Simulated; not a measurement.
# Se2Sc2, r2SCAN: a self-consistent calculation at fixed positions

Program: an electronic-structure code (development build), plane waves with its own PAW datasets. The cell is strained, with displaced atoms. It was generated, and needn't be a real material.

## Input

Lengths are in Å, energies in eV and positions fractional. Keys for the starting density, mixing and convergence are left out.

```yaml
crystal:
  lattice:
    - [-2.782126, 5.68207, 2.761569]
    - [2.765118, 0.006553, 2.731454]
    - [2.712034, 2.776171, 0.059636]
  atoms:
    - { symbol: Se, position: [0.247036, 0.734976, 0.565995] }
    - { symbol: Se, position: [0.809051, 0.355511, 0.42856] }
    - { symbol: Sc, position: [0.01853, 0.035795, 0.920103] }
    - { symbol: Sc, position: [0.473368, 0.612241, 0.919428] }
kpoints:
  mp_grid: { grid: [3, 6, 6], shift: [0.5, 0.0, 0.5] }
magnetization:
  spin_polarized: false
scf:
  occupations: { method: fermi_dirac }
  lower_state_search: "off"
hamiltonian:
  pseudopotentials: { kind: paw }
  xc: r2scan
basis:
  ecutwfc: 500
```

## Result

- Free energy: -15242.8242 eV per cell, -3810.7061 eV per atom (its zero depends on the PAW datasets)
- Energy extrapolated to zero smearing: -15242.7805 eV per cell
- Valence electrons: 54
- k-points at the start of the run: 54
- Spin: not polarised

Electrons near each atom are the smooth valence density's integral over a sphere (radii in Å: Se 1.40, Sc 1.40). The spheres may overlap, only waves up to 11 Å⁻¹ are summed, and the values aren't ionic charges.

| Atom | Electrons |
|---|---|
| Se 1 | 15.49 |
| Se 2 | 15.29 |
| Sc 3 | 9.85 |
| Sc 4 | 9.62 |

Long-wave Fourier components of the smooth valence density, as the integral over the cell of the density times exp(-iG·r), in electrons:

| h k l | d, Å | Re | Im |
|---|---|---|---|
| 1 0 0 | 6.423 | 5.66 | -3.67 |
| 1 0 1 | 3.314 | 6.45 | -2.60 |
| 0 1 1 | 3.314 | -1.28 | 3.62 |
| 0 1 0 | 3.278 | -6.76 | 5.30 |
| 2 0 0 | 3.211 | -7.06 | 8.05 |
| 1 1 1 | 3.200 | -7.14 | 10.6 |
| 1 -1 0 | 3.189 | -11.4 | 3.42 |
| 0 0 1 | 3.108 | -8.94 | 6.03 |
| 2 0 1 | 2.806 | 29.4 | -0.80 |
| 1 -1 -1 | 2.742 | 30.6 | 1.65 |
| 1 1 0 | 2.708 | 25.7 | -12.5 |
| 2 -1 0 | 2.565 | 2.58 | -4.80 |
| 2 1 1 | 2.559 | -5.15 | 3.25 |
| 1 0 -1 | 2.466 | -11.7 | 0.85 |

This state isn't known to be the ground state.
